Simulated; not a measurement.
# Li2K2Se2LaSi3Ir, PBE: a self-consistent calculation at fixed positions

Program: an electronic-structure code (development build), plane waves with its own PAW datasets. The cell is a stack of two films. It was generated, and needn't be a real material.

## Input

Lengths are in Å, energies in eV and positions fractional. Keys for the starting density, mixing and convergence are left out.

```yaml
crystal:
  lattice:
    - [4.417244, -0.01626, -0.00773]
    - [-0.01626, 4.599604, -0.119262]
    - [-0.022778, -0.351407, 12.902169]
  atoms:
    - { symbol: Li, position: [0.651441, 0.677467, 0.291057] }
    - { symbol: Li, position: [0.162851, 0.181106, 0.297161] }
    - { symbol: K, position: [0.165804, 0.67422, 0.084834] }
    - { symbol: K, position: [0.656271, 0.176794, 0.50386] }
    - { symbol: Se, position: [0.154891, 0.676447, 0.416196] }
    - { symbol: Se, position: [0.652434, 0.174855, 0.178067] }
    - { symbol: La, position: [0.811617, 0.88082, 0.868061] }
    - { symbol: Si, position: [0.332181, 0.900383, 0.679155] }
    - { symbol: Si, position: [0.809921, 0.410921, 0.683529] }
    - { symbol: Ir, position: [0.3154, 0.389902, 0.755601] }
    - { symbol: Si, position: [0.320368, 0.393097, 0.930395] }
kpoints:
  mp_grid: { grid: [4, 4, 2], shift: [0.5, 0.5, 0.0] }
magnetization:
  spin_polarized: false
scf:
  occupations: { method: methfessel_paxton, width: 0.1923 }
  lower_state_search: "off"
hamiltonian:
  pseudopotentials: { kind: paw }
  xc: pbe
basis:
  ecutwfc: 420
```

## Result

- Free energy: -34520.3951 eV per cell, -3138.2177 eV per atom (its zero depends on the PAW datasets)
- Energy extrapolated to zero smearing: -34520.3914 eV per cell
- Valence electrons: 96
- k-points at the start of the run: 16
- Spin: not polarised

Electrons near each atom are the smooth valence density's integral over a sphere (radii in Å: Li 1.40, K 1.40, Se 1.40, La 1.40, Si 1.40, Ir 1.40). The spheres may overlap, only waves up to 11 Å⁻¹ are summed, and the values aren't ionic charges.

| Atom | Electrons |
|---|---|
| Li 1 | 2.61 |
| Li 2 | 2.62 |
| K 3 | 7.99 |
| K 4 | 7.94 |
| Se 5 | 14.95 |
| Se 6 | 14.98 |
| La 7 | 8.18 |
| Si 8 | 3.14 |
| Si 9 | 3.36 |
| Ir 10 | 16.26 |
| Si 11 | 3.47 |

Long-wave Fourier components of the smooth valence density, as its integral over the cell times exp(-iG·r), in electrons:

| h k l | d, Å | Re | Im |
|---|---|---|---|
| 0 0 1 | 12.889 | -1.68 | 0.72 |
| 0 0 2 | 6.444 | -12.5 | 4.17 |
| 0 1 0 | 4.595 | -7.37 | -5.36 |
| 1 0 0 | 4.417 | -4.71 | -8.33 |
| 0 1 -1 | 4.402 | -0.54 | 5.04 |
| 0 0 3 | 4.296 | -18.1 | -21.5 |
| 0 1 1 | 4.257 | 7.37 | -11.4 |
| 1 0 -1 | 4.183 | -12.0 | 8.17 |
| 1 0 1 | 4.174 | 6.69 | 3.16 |
| 0 1 -2 | 3.839 | 19.5 | 21.0 |
| 0 1 2 | 3.651 | -12.8 | 11.1 |
| 1 0 -2 | 3.650 | 0.40 | -10.1 |
| 1 0 2 | 3.637 | 20.0 | 10.7 |
| 0 1 -3 | 3.225 | -19.0 | -5.24 |

This state isn't known to be the ground state.
